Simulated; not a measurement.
# Cl6W2S, PBE: a self-consistent calculation at fixed positions

Program: an electronic-structure code (development build), plane waves with its own PAW datasets. The system is an isolated atom, molecule or cluster in a periodic box.

## Input

Lengths are in Å, energies in eV and positions fractional. Keys for the starting density, mixing and convergence are left out.

```yaml
crystal:
  lattice:
    - [23.891113, 0.0, 0.0]
    - [0.0, 23.891113, 0.0]
    - [0.0, 0.0, 23.891113]
  atoms:
    - { symbol: Cl, position: [0.5, 0.5, 0.5] }
    - { symbol: W, position: [0.415241279, 0.48677239, 0.505080797], spin: 1 }
    - { symbol: S, position: [0.43785473, 0.443632034, 0.584046041] }
    - { symbol: Cl, position: [0.48344869, 0.412303893, 0.447999883] }
    - { symbol: Cl, position: [0.315793507, 0.491965118, 0.476469379] }
    - { symbol: Cl, position: [0.33298751, 0.578652759, 0.53071186] }
    - { symbol: Cl, position: [0.373823152, 0.549635896, 0.389897132] }
    - { symbol: W, position: [0.27437538, 0.554828624, 0.361285713], spin: 1 }
    - { symbol: Cl, position: [0.18961666, 0.541601014, 0.366366511] }
kpoints:
  mp_grid: { grid: [1, 1, 1], shift: [0.0, 0.0, 0.0] }
magnetization:
  spin_polarized: true
scf:
  occupations: { method: fermi_dirac, width: 0.0872 }
hamiltonian:
  pseudopotentials: { kind: paw }
  xc: pbe
total_charge: 1
basis:
  ecutwfc: 420
```

## Result

- Free energy: -28137.3872 eV per cell, -3126.3764 eV per atom (its zero depends on the PAW datasets)
- Energy extrapolated to zero smearing: -28137.3134 eV per cell
- Valence electrons: 75
- k-points at the start of the run: 1
- Spin: collinear
- Total spin moment of the cell: about 3.0 μB

Electrons near each atom are the smooth valence density's integral over a sphere (radii in Å: Cl 1.28, W 1.40, S 1.32). The spheres may overlap, only waves up to 11 Å⁻¹ are summed, and the values aren't ionic charges. The spin moments are the program's own, from other spheres that don't overlap.

| Atom | Electrons | Spin moment, μB |
|---|---|---|
| Cl 1 | 6.43 | 0.01 |
| W 2 | 12.42 | 0.12 |
| S 3 | 5.17 | -0.03 |
| Cl 4 | 6.06 | -0.04 |
| Cl 5 | 6.16 | -0.17 |
| Cl 6 | 6.01 | -0.31 |
| Cl 7 | 6.15 | -0.06 |
| W 8 | 12.23 | 1.41 |
| Cl 9 | 6.39 | -0.02 |

Long-wave Fourier components of the smooth valence density, as its integral over the cell times exp(-iG·r), in electrons:

| h k l | d, Å | Re | Im |
|---|---|---|---|
| 0 0 1 | 23.891 | -64.2 | -18.3 |
| 0 1 0 | 23.891 | -70.5 | 4.56 |
| 1 0 0 | 23.891 | -41.4 | -46.7 |
| 0 1 1 | 16.894 | 65.6 | 14.8 |
| 0 1 -1 | 16.894 | 55.1 | -19.4 |
| 1 0 1 | 16.894 | 22.3 | 39.6 |
| 1 0 -1 | 16.894 | 55.2 | 36.1 |
| 1 1 0 | 16.894 | 47.2 | 47.3 |
| 1 -1 0 | 16.894 | 30.6 | 40.6 |
| 1 1 1 | 13.793 | -27.2 | -45.5 |
| 1 1 -1 | 13.793 | -57.4 | -32.4 |
| 1 -1 1 | 13.793 | -14.6 | -28.7 |
| 1 -1 -1 | 13.793 | -46.5 | -36.0 |
| 0 0 2 | 11.946 | 38.7 | 23.7 |

This state isn't known to be the ground state.
